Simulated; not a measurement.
# Pb2Ag2Br2O2, PBE: a self-consistent calculation at fixed positions

Program: an electronic-structure code (development build), plane waves with its own PAW datasets. The cell is strained, with displaced atoms. It was generated, and needn't be a real material.

## Input

Lengths are in Å, energies in eV and positions fractional. Keys for the starting density, mixing and convergence are left out.

```yaml
crystal:
  lattice:
    - [3.991976, -0.003202, 0.010779]
    - [-0.003202, 3.959665, 0.048586]
    - [0.029974, 0.135103, 11.173839]
  atoms:
    - { symbol: Pb, position: [0.211494, 0.23582, 0.886687] }
    - { symbol: Pb, position: [0.709038, 0.76512, 0.113183] }
    - { symbol: Ag, position: [0.260786, 0.234474, 0.327123] }
    - { symbol: Ag, position: [0.756126, 0.706223, 0.665112] }
    - { symbol: Br, position: [0.245386, 0.243244, 0.601255] }
    - { symbol: Br, position: [0.720034, 0.738115, 0.404543] }
    - { symbol: O, position: [0.782374, 0.246982, 0.001255] }
    - { symbol: O, position: [0.286853, 0.823472, 0.992374] }
kpoints:
  mp_grid: { grid: [5, 5, 2], shift: [0.0, 0.5, 0.5] }
magnetization:
  spin_polarized: false
scf:
  occupations: { method: gaussian, width: 0.0109 }
  lower_state_search: "off"
hamiltonian:
  pseudopotentials: { kind: paw }
  xc: pbe
basis:
  ecutwfc: 420
```

## Result

- Free energy: -45693.5436 eV per cell, -5711.6929 eV per atom (its zero depends on the PAW datasets)
- Energy extrapolated to zero smearing: -45693.5436 eV per cell
- Valence electrons: 92
- k-points at the start of the run: 25
- Spin: not polarised

Electrons near each atom are the smooth valence density's integral over a sphere (radii in Å: Pb 1.40, Ag 1.40, Br 1.40, O 0.95). The spheres may overlap, only waves up to 11 Å⁻¹ are summed, and the values aren't ionic charges.

| Atom | Electrons |
|---|---|
| Pb 1 | 12.16 |
| Pb 2 | 11.98 |
| Ag 3 | 17.81 |
| Ag 4 | 17.84 |
| Br 5 | 6.07 |
| Br 6 | 6.06 |
| O 7 | 5.63 |
| O 8 | 5.68 |

Long-wave Fourier components of the smooth valence density, as its integral over the cell times exp(-iG·r), in electrons:

| h k l | d, Å | Re | Im |
|---|---|---|---|
| 0 0 1 | 11.171 | 3.24 | 0.02 |
| 0 0 2 | 5.586 | 0.66 | -0.52 |
| 1 0 0 | 3.992 | -1.40 | -0.07 |
| 0 1 0 | 3.959 | 1.31 | -1.06 |
| 1 0 1 | 3.766 | -8.21 | 4.05 |
| 0 1 1 | 3.760 | -3.39 | -5.33 |
| 1 0 -1 | 3.753 | 9.13 | -5.32 |
| 0 0 3 | 3.724 | 31.2 | 2.57 |
| 0 1 -1 | 3.703 | 13.4 | 3.34 |
| 0 1 2 | 3.268 | 35.0 | 5.04 |
| 1 0 2 | 3.256 | 32.5 | 3.24 |
| 1 0 -2 | 3.240 | -32.6 | -0.53 |
| 0 1 -2 | 3.193 | -27.8 | -2.91 |
| 1 -1 0 | 2.813 | 33.4 | -2.04 |

This state isn't known to be the ground state.
